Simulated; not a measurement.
# Ag2Br, r2SCAN: a self-consistent calculation at fixed positions

Program: an electronic-structure code (development build), plane waves with its own PAW datasets. The cell is a crystal's, with a point defect. It was generated, and needn't be a real material.

## Input

Lengths are in Å, energies in eV and positions fractional. Keys for the starting density, mixing and convergence are left out.

```yaml
crystal:
  lattice:
    - [-2.880257, 5.906056, 2.816389]
    - [2.903403, -0.06394, 2.967415]
    - [2.804973, 2.898141, 0.034489]
  atoms:
    - { symbol: Ag, position: [0.974769, 0.988311, 0.96368] }
    - { symbol: Ag, position: [0.488849, 0.532571, 0.044085] }
    - { symbol: Br, position: [0.266006, 0.813711, 0.436425] }
kpoints:
  mp_grid: { grid: [3, 5, 6], shift: [0.5, 0.5, 0.5] }
magnetization:
  spin_polarized: false
scf:
  occupations: { method: fermi_dirac, width: 0.0271 }
  lower_state_search: "off"
hamiltonian:
  pseudopotentials: { kind: paw }
  xc: r2scan
basis:
  ecutwfc: 500
```

## Result

- Free energy: -17999.4779 eV per cell, -5999.8260 eV per atom (its zero depends on the PAW datasets)
- Energy extrapolated to zero smearing: -17999.4758 eV per cell
- Valence electrons: 45
- k-points at the start of the run: 45
- Spin: not polarised

Electrons near each atom are the smooth valence density's integral over a sphere (radii in Å: Ag 1.40, Br 1.40). The spheres may overlap, only waves up to 11 Å⁻¹ are summed, and the values aren't ionic charges.

| Atom | Electrons |
|---|---|
| Ag 1 | 17.77 |
| Ag 2 | 17.85 |
| Br 3 | 6.11 |

Long-wave Fourier components of the smooth valence density, as its integral over the cell times exp(-iG·r), in electrons:

| h k l | d, Å | Re | Im |
|---|---|---|---|
| 1 0 0 | 6.645 | -0.76 | -4.26 |
| 0 1 0 | 3.567 | 1.72 | 7.34 |
| 1 0 1 | 3.503 | -1.80 | 11.6 |
| 0 1 1 | 3.453 | 0.95 | 6.96 |
| 1 -1 0 | 3.441 | 23.6 | 3.87 |
| 1 1 1 | 3.342 | 21.2 | 0.94 |
| 2 0 0 | 3.323 | 22.9 | 6.82 |
| 0 0 1 | 3.287 | 23.0 | -1.95 |
| 2 0 1 | 2.940 | 25.7 | 5.31 |
| 1 1 0 | 2.911 | 26.7 | -0.08 |
| 1 -1 -1 | 2.846 | 25.0 | 4.42 |
| 2 -1 0 | 2.716 | -0.11 | 1.10 |
| 2 1 1 | 2.668 | -1.03 | 12.7 |
| 1 0 -1 | 2.591 | 1.63 | -2.87 |

This state isn't known to be the ground state.
